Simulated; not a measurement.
# Tl2Ti2P2S10, a composed functional: a self-consistent calculation at fixed positions

Program: an electronic-structure code (development build), plane waves with its own PAW datasets. The cell is a slab in vacuum. It was generated, and needn't be a real material.

## Input

Lengths are in Å, energies in eV and positions fractional. Keys for the starting density, mixing and convergence are left out.

```yaml
crystal:
  lattice:
    - [7.120181, 0.0, 0.0]
    - [2.013191, -11.610302, 0.0]
    - [0.0, 0.0, 21.05584225]
  atoms:
    - { symbol: Tl, position: [0.230177, 0.677108, 0.52268206] }
    - { symbol: Tl, position: [0.556612, 0.904833, 0.59631157] }
    - { symbol: Ti, position: [0.239758, 0.10129, 0.45474027] }
    - { symbol: Ti, position: [0.686687, 0.101772, 0.45568268] }
    - { symbol: P, position: [0.99828, 0.018003, 0.5615139] }
    - { symbol: P, position: [0.792638, 0.562438, 0.56183061] }
    - { symbol: S, position: [0.01703, 0.954184, 0.46905978] }
    - { symbol: S, position: [0.899819, 0.249778, 0.43594946] }
    - { symbol: S, position: [0.504739, 0.95661, 0.44572533] }
    - { symbol: S, position: [0.411158, 0.251044, 0.46209219] }
    - { symbol: S, position: [0.204199, 0.123579, 0.56499415] }
    - { symbol: S, position: [0.596452, 0.451737, 0.55761732] }
    - { symbol: S, position: [0.07042, 0.458701, 0.55669981] }
    - { symbol: S, position: [0.727741, 0.122577, 0.56598104] }
    - { symbol: S, position: [0.183505, 0.515842, 0.40368844] }
    - { symbol: S, position: [0.751784, 0.6888, 0.50122117] }
kpoints:
  mp_grid: { grid: [3, 2, 1], shift: [0.5, 0.0, 0.0] }
magnetization:
  spin_polarized: false
scf:
  occupations: { method: fermi_dirac, width: 0.0377 }
  lower_state_search: "off"
hamiltonian:
  pseudopotentials: { kind: paw }
  xc: { exchange: { pbe: 0.87, rpw86: 0.13 }, correlation: pbe }
efield:
  axis: 3
  dipole_correction: true
  amplitude: 0.298
basis:
  ecutwfc: 420
```

## Result

- Free energy: -38472.2494 eV per cell, -2404.5156 eV per atom (its zero depends on the PAW datasets)
- Energy extrapolated to zero smearing: -38472.2016 eV per cell
- Valence electrons: 120
- k-points at the start of the run: 4
- Spin: not polarised

Electrons near each atom are the smooth valence density's integral over a sphere (radii in Å: Tl 1.40, Ti 1.40, P 1.39, S 1.32). The spheres may overlap, only waves up to 11 Å⁻¹ are summed, and the values aren't ionic charges.

| Atom | Electrons |
|---|---|
| Tl 1 | 11.11 |
| Tl 2 | 11.11 |
| Ti 3 | 10.96 |
| Ti 4 | 10.90 |
| P 5 | 5.05 |
| P 6 | 5.13 |
| S 7 | 5.44 |
| S 8 | 5.08 |
| S 9 | 5.36 |
| S 10 | 5.24 |
| S 11 | 5.42 |
| S 12 | 5.21 |
| S 13 | 5.13 |
| S 14 | 5.40 |
| S 15 | 4.81 |
| S 16 | 5.41 |

Long-wave Fourier components of the smooth valence density, as its integral over the cell times exp(-iG·r), in electrons:

| h k l | d, Å | Re | Im |
|---|---|---|---|
| 0 0 1 | 21.056 | -110 | 4.67 |
| 0 1 0 | 11.610 | 23.4 | -8.11 |
| 0 0 2 | 10.528 | 83.9 | -6.93 |
| 0 1 1 | 10.167 | -29.1 | 7.38 |
| 0 1 -1 | 10.167 | -13.6 | 7.77 |
| 0 1 2 | 7.799 | 29.4 | -3.03 |
| 0 1 -2 | 7.799 | 2.18 | -8.78 |
| 0 0 3 | 7.019 | -50.0 | 5.49 |
| 1 0 0 | 7.016 | -4.29 | -2.85 |
| 1 0 1 | 6.656 | -1.67 | -0.47 |
| 1 0 -1 | 6.656 | 8.05 | 6.58 |
| 1 1 0 | 6.518 | -8.45 | 3.10 |
| 1 1 1 | 6.226 | 10.7 | -5.13 |
| 1 1 -1 | 6.226 | 1.91 | -1.22 |

This state isn't known to be the ground state.
